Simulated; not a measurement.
# FeF6Rb2Na, PBE +U: a self-consistent calculation at fixed positions

Program: an electronic-structure code (development build), plane waves with its own PAW datasets. The cell matches entry 1518172 of the Crystallography Open Database, at 0.981 times its volume per atom.

## Input

Lengths are in Å, energies in eV and positions fractional. Keys for the starting density, mixing and convergence are left out.

```yaml
crystal:
  lattice:
    - [0.0, 4.203352, 4.203352]
    - [4.203352, 0.0, 4.203352]
    - [4.203352, 4.203352, 0.0]
  atoms:
    - { symbol: Fe, position: [0.0, 0.0, 0.0] }
    - { symbol: F, position: [0.7716, 0.2284, 0.2284] }
    - { symbol: F, position: [0.2284, 0.7716, 0.2284] }
    - { symbol: F, position: [0.2284, 0.7716, 0.7716] }
    - { symbol: F, position: [0.7716, 0.2284, 0.7716] }
    - { symbol: F, position: [0.2284, 0.2284, 0.7716] }
    - { symbol: F, position: [0.7716, 0.7716, 0.2284] }
    - { symbol: Rb, position: [0.25, 0.25, 0.25] }
    - { symbol: Rb, position: [0.75, 0.75, 0.75] }
    - { symbol: Na, position: [0.5, 0.5, 0.5] }
kpoints:
  mp_grid: { grid: [4, 4, 4], shift: [0.0, 0.0, 0.0] }
magnetization:
  spin_polarized: true
scf:
  occupations: { method: fermi_dirac }
hamiltonian:
  pseudopotentials: { kind: paw }
  xc: pbe
  hubbard: { projectors: atomic, sites: [{ species: Fe, l: d, u_eff: 3.1 }] }
total_charge: 2
basis:
  ecutwfc: 420
```

## Result

- Free energy: -17366.1369 eV per cell, -1736.6137 eV per atom (its zero depends on the PAW datasets)
- Energy extrapolated to zero smearing: -17366.1283 eV per cell
- Valence electrons: 83
- k-points at the start of the run: 8
- Spin: collinear
- Total spin moment of the cell: about 3.0 μB

Electrons near each atom are the smooth valence density's integral over a sphere (radii in Å: Fe 1.40, F 0.96, Rb 1.40, Na 1.40). The spheres may overlap, only waves up to 11 Å⁻¹ are summed, and the values aren't ionic charges. The spin moments are the program's own, from other spheres that don't overlap.

| Atom | Electrons | Spin moment, μB |
|---|---|---|
| Fe 1 | 16.00 | 2.86 |
| F 2 | 6.58 | -0.02 |
| F 3 | 6.58 | -0.02 |
| F 4 | 6.58 | -0.02 |
| F 5 | 6.58 | -0.02 |
| F 6 | 6.58 | -0.02 |
| F 7 | 6.58 | -0.02 |
| Rb 8 | 7.43 | 0.00 |
| Rb 9 | 7.43 | 0.00 |
| Na 10 | 8.33 | 0.00 |

Eigenvalues of the Hubbard occupation matrices (spin up; spin down):

- Fe 1 3d: 0.77 0.77 0.99 0.99 0.99; 0.26 0.26 0.26 0.47 0.47

Long-wave Fourier components of the smooth valence density, as its integral over the cell times exp(-iG·r), in electrons:

| h k l | d, Å | Re | Im |
|---|---|---|---|
| 0 0 1 | 4.854 | 10.8 | 0.00 |
| 0 1 0 | 4.854 | 10.8 | 0.00 |
| 1 0 0 | 4.854 | 10.8 | 0.00 |
| 1 1 1 | 4.854 | 10.8 | 0.00 |
| 0 1 1 | 4.203 | 21.2 | 0.00 |
| 1 0 1 | 4.203 | 21.2 | 0.00 |
| 1 1 0 | 4.203 | 21.2 | 0.00 |
| 1 2 1 | 2.972 | 15.8 | 0.00 |
| 2 1 1 | 2.972 | 15.8 | 0.00 |
| 0 1 -1 | 2.972 | 15.8 | 0.00 |
| 1 0 -1 | 2.972 | 15.8 | 0.00 |
| 1 1 2 | 2.972 | 15.8 | 0.00 |
| 1 -1 0 | 2.972 | 15.8 | 0.00 |
| 1 1 -1 | 2.535 | 2.49 | 0.00 |

This state isn't known to be the ground state.
